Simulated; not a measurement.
# Ba3Br2O8, a composed functional: a self-consistent calculation at fixed positions

Program: an electronic-structure code (development build), plane waves with its own PAW datasets. The cell is disordered. It was generated, and needn't be a real material.

## Input

Lengths are in Å, energies in eV and positions fractional. Keys for the starting density, mixing and convergence are left out.

```yaml
crystal:
  lattice:
    - [6.169505, -0.409068, 0.661914]
    - [-2.142828, 6.645915, 0.640002]
    - [-0.710327, -0.254958, 6.006748]
  atoms:
    - { symbol: Ba, position: [0.329434, 0.778553, 0.569557] }
    - { symbol: Ba, position: [0.946616, 0.100098, 0.50821] }
    - { symbol: Ba, position: [0.058013, 0.850841, 0.050003] }
    - { symbol: Br, position: [0.545927, 0.611361, 0.974772] }
    - { symbol: Br, position: [0.425093, 0.264802, 0.822756] }
    - { symbol: O, position: [0.150396, 0.389463, 0.786297] }
    - { symbol: O, position: [0.380698, 0.249902, 0.281665] }
    - { symbol: O, position: [0.409921, 0.515214, 0.30709] }
    - { symbol: O, position: [0.631391, 0.299229, 0.519409] }
    - { symbol: O, position: [0.587333, 0.919653, 0.178717] }
    - { symbol: O, position: [0.04374, 0.441638, 0.043308] }
    - { symbol: O, position: [0.716459, 0.651034, 0.640868] }
    - { symbol: O, position: [0.576955, 0.03065, 0.896127] }
kpoints:
  mp_grid: { grid: [3, 3, 3], shift: [0.5, 0.5, 0.0] }
magnetization:
  spin_polarized: false
scf:
  occupations: { method: fermi_dirac }
  lower_state_search: "off"
hamiltonian:
  pseudopotentials: { kind: paw }
  xc: { exchange: pbe, correlation: pbe }
basis:
  ecutwfc: 420
```

## Result

- Free energy: -27937.0829 eV per cell, -2149.0064 eV per atom (its zero depends on the PAW datasets)
- Energy extrapolated to zero smearing: -27936.9460 eV per cell
- Valence electrons: 92
- k-points at the start of the run: 14
- Spin: not polarised

Electrons near each atom are the smooth valence density's integral over a sphere (radii in Å: Ba 1.40, Br 1.40, O 0.95). The spheres may overlap, only waves up to 11 Å⁻¹ are summed, and the values aren't ionic charges.

| Atom | Electrons |
|---|---|
| Ba 1 | 7.37 |
| Ba 2 | 7.35 |
| Ba 3 | 7.35 |
| Br 4 | 6.08 |
| Br 5 | 6.05 |
| O 6 | 5.41 |
| O 7 | 5.28 |
| O 8 | 5.34 |
| O 9 | 5.30 |
| O 10 | 5.37 |
| O 11 | 5.31 |
| O 12 | 5.38 |
| O 13 | 5.38 |

Long-wave Fourier components of the smooth valence density, as its integral over the cell times exp(-iG·r), in electrons:

| h k l | d, Å | Re | Im |
|---|---|---|---|
| 0 1 0 | 6.527 | -2.94 | -2.93 |
| 0 0 1 | 6.029 | 2.37 | 3.70 |
| 1 0 0 | 5.810 | -15.0 | -4.76 |
| 1 -1 0 | 5.399 | 5.07 | 6.50 |
| 0 1 1 | 4.641 | 0.68 | 1.78 |
| 0 1 -1 | 4.244 | -0.83 | 6.79 |
| 1 0 1 | 4.236 | -0.13 | -0.66 |
| 1 0 -1 | 4.133 | 5.63 | -6.49 |
| 1 -1 -1 | 4.129 | -4.77 | 4.64 |
| 1 -1 1 | 3.924 | -3.25 | -0.53 |
| 1 1 0 | 3.729 | -3.64 | 6.49 |
| 1 -2 0 | 3.412 | -5.74 | -1.69 |
| 1 1 1 | 3.271 | -11.0 | 0.96 |
| 0 2 0 | 3.263 | -0.62 | 5.75 |

This state isn't known to be the ground state.
